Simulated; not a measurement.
# Sr2MoMgO6, PBE: a self-consistent calculation at fixed positions

Program: an electronic-structure code (development build), plane waves with its own PAW datasets. The cell is strained, with displaced atoms. It was generated, and needn't be a real material.

## Input

Lengths are in Å, energies in eV and positions fractional. Keys for the starting density, mixing and convergence are left out.

```yaml
crystal:
  lattice:
    - [0.017305, 5.54408, -0.001387]
    - [5.443538, 0.016945, 0.035782]
    - [2.703095, 2.780857, -3.896095]
  atoms:
    - { symbol: Sr, position: [0.244758, 0.732523, 0.533815] }
    - { symbol: Sr, position: [0.765098, 0.253359, 0.482597] }
    - { symbol: Mo, position: [0.982046, 0.003127, 0.019805] }
    - { symbol: Mg, position: [0.484925, 0.486807, 0.009024] }
    - { symbol: O, position: [0.238729, 0.23043, 0.50468] }
    - { symbol: O, position: [0.738698, 0.779057, 0.509122] }
    - { symbol: O, position: [0.215755, 0.271507, 0.99771] }
    - { symbol: O, position: [0.772658, 0.725239, 0.989324] }
    - { symbol: O, position: [0.285487, 0.790745, 0.985213] }
    - { symbol: O, position: [0.734471, 0.222015, 0.9996] }
kpoints:
  mp_grid: { grid: [4, 4, 5], shift: [0.0, 0.5, 0.0] }
magnetization:
  spin_polarized: false
scf:
  occupations: { method: fermi_dirac }
  lower_state_search: "off"
hamiltonian:
  pseudopotentials: { kind: paw }
  xc: pbe
basis:
  ecutwfc: 420
```

## Result

- Free energy: -17383.3435 eV per cell, -1738.3343 eV per atom (its zero depends on the PAW datasets)
- Energy extrapolated to zero smearing: -17383.3434 eV per cell
- Valence electrons: 80
- k-points at the start of the run: 40
- Spin: not polarised

Electrons near each atom are the smooth valence density's integral over a sphere (radii in Å: Sr 1.40, Mo 1.40, Mg 1.40, O 0.95). The spheres may overlap, only waves up to 11 Å⁻¹ are summed, and the values aren't ionic charges.

| Atom | Electrons |
|---|---|
| Sr 1 | 8.10 |
| Sr 2 | 8.10 |
| Mo 3 | 13.70 |
| Mg 4 | 10.45 |
| O 5 | 5.73 |
| O 6 | 5.75 |
| O 7 | 5.80 |
| O 8 | 5.71 |
| O 9 | 5.71 |
| O 10 | 5.80 |

Long-wave Fourier components of the smooth valence density, as its integral over the cell times exp(-iG·r), in electrons:

| h k l | d, Å | Re | Im |
|---|---|---|---|
| 1 0 1 | 4.525 | 3.47 | -0.36 |
| 1 0 0 | 4.523 | 2.95 | 0.43 |
| 0 1 0 | 4.497 | 3.43 | -1.01 |
| 0 1 1 | 4.440 | -1.34 | -1.42 |
| 0 0 1 | 3.913 | 15.5 | 0.36 |
| 1 1 1 | 3.896 | 14.7 | -0.36 |
| 1 -1 0 | 3.872 | 14.7 | 3.75 |
| 1 1 0 | 2.774 | 12.8 | 0.39 |
| 2 0 1 | 2.772 | 14.3 | 1.24 |
| 1 -1 1 | 2.766 | 13.1 | -1.47 |
| 1 1 2 | 2.748 | 13.0 | -2.16 |
| 1 -1 -1 | 2.739 | 12.8 | 1.30 |
| 0 2 1 | 2.721 | 13.8 | -1.12 |
| 0 1 -1 | 2.365 | 0.76 | -0.31 |

This state isn't known to be the ground state.
